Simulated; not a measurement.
# Nb2O6Ag2, PBE: a self-consistent calculation at fixed positions

Program: an electronic-structure code (development build), plane waves with its own PAW datasets. The cell is a known structure type with other elements put in, at an estimated volume. It was generated, and needn't be a real material.

## Input

Lengths are in Å, energies in eV and positions fractional. Keys for the starting density, mixing and convergence are left out.

```yaml
crystal:
  lattice:
    - [5.492236, 0.0, 0.0]
    - [-2.746118, 4.756421, 0.0]
    - [0.0, -3.170944, 4.542309]
  atoms:
    - { symbol: Nb, position: [0.0, 0.0, 0.0] }
    - { symbol: Nb, position: [0.5, 0.0, 0.5] }
    - { symbol: O, position: [0.8108, 0.5117, 0.753] }
    - { symbol: O, position: [0.2413, 0.0521, 0.753] }
    - { symbol: O, position: [0.7009, 0.9422, 0.753] }
    - { symbol: O, position: [0.7413, 0.9422, 0.253] }
    - { symbol: O, position: [0.2009, 0.5117, 0.253] }
    - { symbol: O, position: [0.3108, 0.0521, 0.253] }
    - { symbol: Ag, position: [0.2492, 0.4984, 0.7476] }
    - { symbol: Ag, position: [0.7492, 0.4984, 0.2476] }
kpoints:
  mp_grid: { grid: [4, 5, 4], shift: [0.5, 0.0, 0.0] }
magnetization:
  spin_polarized: false
scf:
  occupations: { method: methfessel_paxton, width: 0.0427 }
  lower_state_search: "off"
hamiltonian:
  pseudopotentials: { kind: paw }
  xc: pbe
basis:
  ecutwfc: 420
```

## Result

- Free energy: -27693.4973 eV per cell, -2769.3497 eV per atom (its zero depends on the PAW datasets)
- Energy extrapolated to zero smearing: -27693.4973 eV per cell
- Valence electrons: 100
- k-points at the start of the run: 40
- Spin: not polarised

Electrons near each atom are the smooth valence density's integral over a sphere (radii in Å: Nb 1.40, O 0.95, Ag 1.40). The spheres may overlap, only waves up to 11 Å⁻¹ are summed, and the values aren't ionic charges.

| Atom | Electrons |
|---|---|
| Nb 1 | 12.14 |
| Nb 2 | 12.14 |
| O 3 | 5.76 |
| O 4 | 5.76 |
| O 5 | 5.76 |
| O 6 | 5.76 |
| O 7 | 5.76 |
| O 8 | 5.76 |
| Ag 9 | 17.87 |
| Ag 10 | 17.87 |

Long-wave Fourier components of the smooth valence density, as the integral over the cell of the density times exp(-iG·r), in electrons:

| h k l | d, Å | Re | Im |
|---|---|---|---|
| 0 1 0 | 3.900 | -3.78 | 0.82 |
| 1 0 -1 | 3.900 | -3.78 | -0.82 |
| 1 -1 1 | 3.900 | -3.78 | 0.82 |
| 0 1 -2 | 2.770 | 28.5 | -1.73 |
| 1 0 1 | 2.770 | 28.5 | 1.73 |
| 1 -1 -1 | 2.770 | 28.5 | -1.73 |
| 1 1 -1 | 2.746 | 26.4 | 0.00 |
| 1 -2 1 | 2.746 | 26.4 | 0.00 |
| 2 -1 0 | 2.746 | 26.4 | 0.00 |
| 1 1 -2 | 2.350 | 9.62 | 0.19 |
| 1 -2 2 | 2.350 | -9.62 | 0.19 |
| 1 1 0 | 2.350 | -9.62 | 0.19 |
| 1 -2 0 | 2.350 | 9.62 | 0.19 |
| 2 -1 1 | 2.350 | 9.62 | -0.19 |

This state isn't known to be the ground state.
